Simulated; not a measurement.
# Al6Pt4La2, r2SCAN: a self-consistent calculation at fixed positions

Program: an electronic-structure code (development build), plane waves with its own PAW datasets. The cell is a known structure type with other elements put in, at an estimated volume. It was generated, and needn't be a real material.

## Input

Lengths are in Å, energies in eV and positions fractional. Keys for the starting density, mixing and convergence are left out.

```yaml
crystal:
  lattice:
    - [5.251227, 4.043853, 0.0]
    - [5.251227, -4.043853, 0.0]
    - [0.0, 0.0, -5.303776]
  atoms:
    - { symbol: Al, position: [0.4758, 0.9178, 0.75] }
    - { symbol: Al, position: [0.5242, 0.0822, 0.25] }
    - { symbol: Al, position: [0.9178, 0.4758, 0.25] }
    - { symbol: Al, position: [0.0822, 0.5242, 0.75] }
    - { symbol: Pt, position: [0.2003, 0.2003, 0.0] }
    - { symbol: Pt, position: [0.7997, 0.7997, 0.5] }
    - { symbol: Pt, position: [0.7997, 0.7997, 0.0] }
    - { symbol: Pt, position: [0.2003, 0.2003, 0.5] }
    - { symbol: Al, position: [0.0601, 0.9399, 0.75] }
    - { symbol: Al, position: [0.9399, 0.0601, 0.25] }
    - { symbol: La, position: [0.6538, 0.3462, 0.75] }
    - { symbol: La, position: [0.3462, 0.6538, 0.25] }
kpoints:
  mp_grid: { grid: [3, 3, 4], shift: [0.5, 0.5, 0.0] }
magnetization:
  spin_polarized: false
scf:
  occupations: { method: gaussian, width: 0.0976 }
  lower_state_search: "off"
hamiltonian:
  pseudopotentials: { kind: paw }
  xc: r2scan
basis:
  ecutwfc: 500
```

## Result

- Free energy: -65931.4912 eV per cell, -5494.2909 eV per atom (its zero depends on the PAW datasets)
- Energy extrapolated to zero smearing: -65931.4806 eV per cell
- Valence electrons: 112
- k-points at the start of the run: 12
- Spin: not polarised

Electrons near each atom are the smooth valence density's integral over a sphere (radii in Å: Al 1.40, Pt 1.40, La 1.40). The spheres may overlap, only waves up to 11 Å⁻¹ are summed, and the values aren't ionic charges.

| Atom | Electrons |
|---|---|
| Al 1 | 2.42 |
| Al 2 | 2.42 |
| Al 3 | 2.42 |
| Al 4 | 2.42 |
| Pt 5 | 17.36 |
| Pt 6 | 17.36 |
| Pt 7 | 17.36 |
| Pt 8 | 17.36 |
| Al 9 | 2.47 |
| Al 10 | 2.47 |
| La 11 | 8.17 |
| La 12 | 8.17 |

Long-wave Fourier components of the smooth valence density, as its integral over the cell times exp(-iG·r), in electrons:

| h k l | d, Å | Re | Im |
|---|---|---|---|
| 0 1 0 | 6.408 | 13.5 | 0.00 |
| 1 0 0 | 6.408 | 13.5 | 0.00 |
| 1 1 0 | 5.251 | -36.2 | 0.00 |
| 0 1 1 | 4.086 | 7.34 | 0.00 |
| 0 1 -1 | 4.086 | -7.34 | 0.00 |
| 1 0 1 | 4.086 | -7.34 | 0.00 |
| 1 0 -1 | 4.086 | 7.34 | 0.00 |
| 1 -1 0 | 4.044 | 47.1 | 0.00 |
| 1 -1 1 | 3.216 | 8.09 | 0.00 |
| 1 -1 -1 | 3.216 | -8.09 | 0.00 |
| 1 2 0 | 3.213 | -40.4 | 0.00 |
| 2 1 0 | 3.213 | -40.4 | 0.00 |
| 0 2 0 | 3.204 | -37.8 | 0.00 |
| 2 0 0 | 3.204 | -37.8 | 0.00 |

This state isn't known to be the ground state.
